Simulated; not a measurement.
# Cl4Nb5, r2SCAN: a self-consistent calculation at fixed positions

Program: an electronic-structure code (development build), plane waves with its own PAW datasets. The cell is a known structure type with other elements put in, then strained and with its atoms displaced. It was generated, and needn't be a real material.

## Input

Lengths are in Å, energies in eV and positions fractional. Keys for the starting density, mixing and convergence are left out.

```yaml
crystal:
  lattice:
    - [-0.005907, -0.010872, 3.44939]
    - [5.076446, -5.045634, 1.731894]
    - [5.088012, 5.051293, -1.749025]
  atoms:
    - { symbol: Cl, position: [0.43875, 0.761472, 0.379898] }
    - { symbol: Cl, position: [0.069889, 0.62008, 0.787284] }
    - { symbol: Cl, position: [0.705332, 0.241489, 0.671474] }
    - { symbol: Cl, position: [0.911995, 0.364388, 0.216811] }
    - { symbol: Nb, position: [0.404811, 0.907871, 0.669792] }
    - { symbol: Nb, position: [0.28458, 0.312145, 0.922664] }
    - { symbol: Nb, position: [0.6411, 0.080813, 0.287759] }
    - { symbol: Nb, position: [0.762531, 0.682533, 0.087072] }
    - { symbol: Nb, position: [0.059927, 0.032382, 0.012563] }
kpoints:
  mp_grid: { grid: [6, 3, 3], shift: [0.5, 0.5, 0.0] }
magnetization:
  spin_polarized: false
scf:
  occupations: { method: fermi_dirac }
  lower_state_search: "off"
hamiltonian:
  pseudopotentials: { kind: paw }
  xc: r2scan
basis:
  ecutwfc: 500
```

## Result

- Free energy: -27152.6306 eV per cell, -3016.9590 eV per atom (its zero depends on the PAW datasets)
- Energy extrapolated to zero smearing: -27152.5196 eV per cell
- Valence electrons: 93
- k-points at the start of the run: 27
- Spin: not polarised

Electrons near each atom are the smooth valence density's integral over a sphere (radii in Å: Cl 1.28, Nb 1.40). The spheres may overlap, only waves up to 11 Å⁻¹ are summed, and the values aren't ionic charges.

| Atom | Electrons |
|---|---|
| Cl 1 | 6.37 |
| Cl 2 | 6.37 |
| Cl 3 | 6.32 |
| Cl 4 | 6.39 |
| Nb 5 | 11.18 |
| Nb 6 | 11.57 |
| Nb 7 | 11.39 |
| Nb 8 | 11.21 |
| Nb 9 | 11.63 |

Long-wave Fourier components of the smooth valence density, as its integral over the cell times exp(-iG·r), in electrons:

| h k l | d, Å | Re | Im |
|---|---|---|---|
| 0 0 1 | 7.163 | 18.4 | -1.45 |
| 0 1 0 | 7.155 | 14.0 | -2.16 |
| 0 1 1 | 5.082 | -4.79 | -7.39 |
| 0 1 -1 | 5.043 | -5.31 | -3.26 |
| 0 0 2 | 3.582 | -4.65 | -4.03 |
| 0 2 0 | 3.578 | -4.53 | -2.89 |
| 1 1 -1 | 3.270 | -5.25 | 0.65 |
| 1 0 -1 | 3.270 | -1.04 | -2.26 |
| 1 1 0 | 3.263 | -8.36 | -4.51 |
| 1 0 0 | 3.257 | -2.85 | 1.52 |
| 0 1 2 | 3.213 | 6.94 | -1.83 |
| 0 2 1 | 3.211 | -9.31 | -6.88 |
| 0 1 -2 | 3.193 | -7.11 | 4.55 |
| 0 2 -1 | 3.191 | 9.52 | -3.37 |

This state isn't known to be the ground state.
